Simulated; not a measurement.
# Er2Cs2Se6Zn2, PBE: a self-consistent calculation at fixed positions

Program: an electronic-structure code (development build), plane waves with its own PAW datasets. The cell is disordered. It was generated, and needn't be a real material.

## Input

Lengths are in Å, energies in eV and positions fractional. Keys for the starting density, mixing and convergence are left out.

```yaml
crystal:
  lattice:
    - [6.977662, -0.430823, 0.024188]
    - [-1.181466, 7.91586, -0.284739]
    - [2.173208, 0.351436, 6.724444]
  atoms:
    - { symbol: Er, position: [0.562621, 0.471921, 0.480805] }
    - { symbol: Er, position: [0.168555, 0.559845, 0.906757] }
    - { symbol: Cs, position: [0.478936, 0.252228, 0.982723] }
    - { symbol: Cs, position: [0.024827, 0.197105, 0.56676] }
    - { symbol: Se, position: [0.825243, 0.982806, 0.017478] }
    - { symbol: Se, position: [0.229533, 0.883585, 0.676349] }
    - { symbol: Se, position: [0.592442, 0.6901, 0.967021] }
    - { symbol: Se, position: [0.86032, 0.2807, 0.187878] }
    - { symbol: Se, position: [0.247511, 0.576784, 0.312599] }
    - { symbol: Se, position: [0.900903, 0.630623, 0.661882] }
    - { symbol: Zn, position: [0.289599, 0.908512, 0.292905] }
    - { symbol: Zn, position: [0.93037, 0.749133, 0.256078] }
kpoints:
  mp_grid: { grid: [3, 3, 3], shift: [0.0, 0.0, 0.0] }
magnetization:
  spin_polarized: false
scf:
  occupations: { method: fermi_dirac }
  lower_state_search: "off"
hamiltonian:
  pseudopotentials: { kind: paw }
  xc: pbe
basis:
  ecutwfc: 420
```

## Result

- Free energy: -74970.8155 eV per cell, -6247.5680 eV per atom (its zero depends on the PAW datasets)
- Energy extrapolated to zero smearing: -74970.1696 eV per cell
- Valence electrons: 182
- k-points at the start of the run: 14
- Spin: not polarised

Electrons near each atom are the smooth valence density's integral over a sphere (radii in Å: Er 1.40, Cs 1.40, Se 1.40, Zn 1.40). The spheres may overlap, only waves up to 11 Å⁻¹ are summed, and the values aren't ionic charges.

| Atom | Electrons |
|---|---|
| Er 1 | 19.95 |
| Er 2 | 19.96 |
| Cs 3 | 6.70 |
| Cs 4 | 6.72 |
| Se 5 | 14.82 |
| Se 6 | 14.89 |
| Se 7 | 14.86 |
| Se 8 | 14.96 |
| Se 9 | 14.97 |
| Se 10 | 14.90 |
| Zn 11 | 11.08 |
| Zn 12 | 11.00 |

Long-wave Fourier components of the smooth valence density, as its integral over the cell times exp(-iG·r), in electrons:

| h k l | d, Å | Re | Im |
|---|---|---|---|
| 0 1 0 | 7.828 | -32.9 | 35.7 |
| 0 0 1 | 6.730 | 8.77 | -9.67 |
| 1 0 0 | 6.507 | 16.5 | -5.88 |
| 1 0 1 | 5.620 | 12.3 | 14.9 |
| 1 -1 0 | 5.614 | -8.09 | -2.25 |
| 0 1 1 | 5.198 | 0.77 | 0.78 |
| 0 1 -1 | 5.014 | 23.7 | 5.42 |
| 1 -1 1 | 4.930 | 7.24 | 45.1 |
| 1 1 0 | 4.557 | 27.9 | 7.97 |
| 1 1 1 | 4.271 | -13.3 | 5.58 |
| 1 0 -1 | 4.091 | -0.63 | 11.1 |
| 0 2 0 | 3.914 | 13.8 | -11.2 |
| 1 -1 -1 | 3.879 | -17.7 | 34.0 |
| 1 -2 0 | 3.715 | -15.4 | -10.0 |

This state isn't known to be the ground state.
